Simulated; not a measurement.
# SnCs2Cl6, PBEsol: a self-consistent calculation at fixed positions

Program: an electronic-structure code (development build), plane waves with its own PAW datasets. The cell is strained, with displaced atoms. It was generated, and needn't be a real material.

## Input

Lengths are in Å, energies in eV and positions fractional. Keys for the starting density, mixing and convergence are left out.

```yaml
crystal:
  lattice:
    - [0.012633, 5.212616, 5.285726]
    - [5.26387, -0.002345, 5.300703]
    - [5.24179, 5.205514, 0.019735]
  atoms:
    - { symbol: Sn, position: [0.012099, 0.980825, 0.997545] }
    - { symbol: Cs, position: [0.234501, 0.236942, 0.255763] }
    - { symbol: Cs, position: [0.738911, 0.750925, 0.765476] }
    - { symbol: Cl, position: [0.752806, 0.202535, 0.25327] }
    - { symbol: Cl, position: [0.214118, 0.776175, 0.253119] }
    - { symbol: Cl, position: [0.209354, 0.798205, 0.764548] }
    - { symbol: Cl, position: [0.749104, 0.229997, 0.776887] }
    - { symbol: Cl, position: [0.220318, 0.231233, 0.766586] }
    - { symbol: Cl, position: [0.750691, 0.800388, 0.196923] }
kpoints:
  mp_grid: { grid: [3, 3, 3], shift: [0.0, 0.5, 0.0] }
magnetization:
  spin_polarized: false
scf:
  occupations: { method: fermi_dirac, width: 0.0233 }
  lower_state_search: "off"
hamiltonian:
  pseudopotentials: { kind: paw }
  xc: pbesol
basis:
  ecutwfc: 420
```

## Result

- Free energy: -23499.3397 eV per cell, -2611.0377 eV per atom (its zero depends on the PAW datasets)
- Energy extrapolated to zero smearing: -23499.3397 eV per cell
- Valence electrons: 74
- k-points at the start of the run: 14
- Spin: not polarised

Electrons near each atom are the smooth valence density's integral over a sphere (radii in Å: Sn 1.40, Cs 1.40, Cl 1.28). The spheres may overlap, only waves up to 11 Å⁻¹ are summed, and the values aren't ionic charges.

| Atom | Electrons |
|---|---|
| Sn 1 | 12.52 |
| Cs 2 | 6.68 |
| Cs 3 | 6.68 |
| Cl 4 | 6.19 |
| Cl 5 | 6.22 |
| Cl 6 | 6.33 |
| Cl 7 | 6.20 |
| Cl 8 | 6.21 |
| Cl 9 | 6.25 |

Long-wave Fourier components of the smooth valence density, as the integral over the cell of the density times exp(-iG·r), in electrons:

| h k l | d, Å | Re | Im |
|---|---|---|---|
| 0 1 0 | 6.073 | 20.1 | 0.96 |
| 1 1 1 | 6.069 | 14.5 | 0.88 |
| 1 0 0 | 6.050 | 15.9 | -0.24 |
| 0 0 1 | 6.039 | 16.0 | 0.32 |
| 1 1 0 | 5.283 | 10.8 | 1.51 |
| 0 1 1 | 5.246 | 11.0 | 1.38 |
| 1 0 1 | 5.210 | 10.1 | 1.86 |
| 1 2 1 | 3.735 | 10.2 | 1.80 |
| 2 1 1 | 3.711 | 8.98 | -0.18 |
| 1 0 -1 | 3.711 | 9.21 | 0.92 |
| 0 1 -1 | 3.708 | 9.68 | 3.42 |
| 1 -1 0 | 3.700 | 9.71 | -1.93 |
| 1 1 2 | 3.694 | 8.70 | 3.33 |
| 2 2 1 | 3.186 | 9.00 | 1.23 |

This state isn't known to be the ground state.
